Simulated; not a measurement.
# LuSi2Pt2, revPBE: a self-consistent calculation at fixed positions

Program: an electronic-structure code (development build), plane waves with its own PAW datasets. The cell is a known structure type with other elements put in, at an estimated volume. It was generated, and needn't be a real material.

## Input

Lengths are in Å, energies in eV and positions fractional. Keys for the starting density, mixing and convergence are left out.

```yaml
crystal:
  lattice:
    - [0.0, 4.120091, 0.0]
    - [4.120091, 0.0, 0.0]
    - [2.060046, 2.060046, -4.883384]
  atoms:
    - { symbol: Lu, position: [0.0, 0.0, 0.0] }
    - { symbol: Si, position: [0.375, 0.375, 0.25] }
    - { symbol: Si, position: [0.625, 0.625, 0.75] }
    - { symbol: Pt, position: [0.75, 0.25, 0.5] }
    - { symbol: Pt, position: [0.25, 0.75, 0.5] }
kpoints:
  mp_grid: { grid: [5, 5, 4], shift: [0.0, 0.0, 0.0] }
magnetization:
  spin_polarized: false
scf:
  occupations: { method: fermi_dirac }
  lower_state_search: "off"
hamiltonian:
  pseudopotentials: { kind: paw }
  xc: revpbe
basis:
  ecutwfc: 420
```

## Result

- Free energy: -41087.3681 eV per cell, -8217.4736 eV per atom (its zero depends on the PAW datasets)
- Energy extrapolated to zero smearing: -41087.3307 eV per cell
- Valence electrons: 69
- k-points at the start of the run: 33
- Spin: not polarised

Electrons near each atom are the smooth valence density's integral over a sphere (radii in Å: Lu 1.40, Si 1.40, Pt 1.40). The spheres may overlap, only waves up to 11 Å⁻¹ are summed, and the values aren't ionic charges.

| Atom | Electrons |
|---|---|
| Lu 1 | 22.79 |
| Si 2 | 4.01 |
| Si 3 | 4.01 |
| Pt 4 | 17.38 |
| Pt 5 | 17.38 |

Long-wave Fourier components of the smooth valence density, as its integral over the cell times exp(-iG·r), in electrons:

| h k l | d, Å | Re | Im |
|---|---|---|---|
| 0 0 1 | 4.883 | -8.22 | 0.00 |
| 0 1 0 | 3.796 | 16.7 | 0.00 |
| 0 1 1 | 3.796 | 16.7 | 0.00 |
| 1 0 0 | 3.796 | 16.7 | 0.00 |
| 1 0 1 | 3.796 | 16.7 | 0.00 |
| 1 1 1 | 2.913 | -2.39 | 0.00 |
| 1 -1 0 | 2.913 | -2.39 | 0.00 |
| 0 1 2 | 2.554 | 16.2 | 0.00 |
| 0 1 -1 | 2.554 | 16.2 | 0.00 |
| 1 0 2 | 2.554 | 16.2 | 0.00 |
| 1 0 -1 | 2.554 | 16.2 | 0.00 |
| 1 1 0 | 2.502 | 33.0 | 0.00 |
| 1 1 2 | 2.502 | 33.0 | 0.00 |
| 1 -1 1 | 2.502 | 33.0 | 0.00 |

This state isn't known to be the ground state.
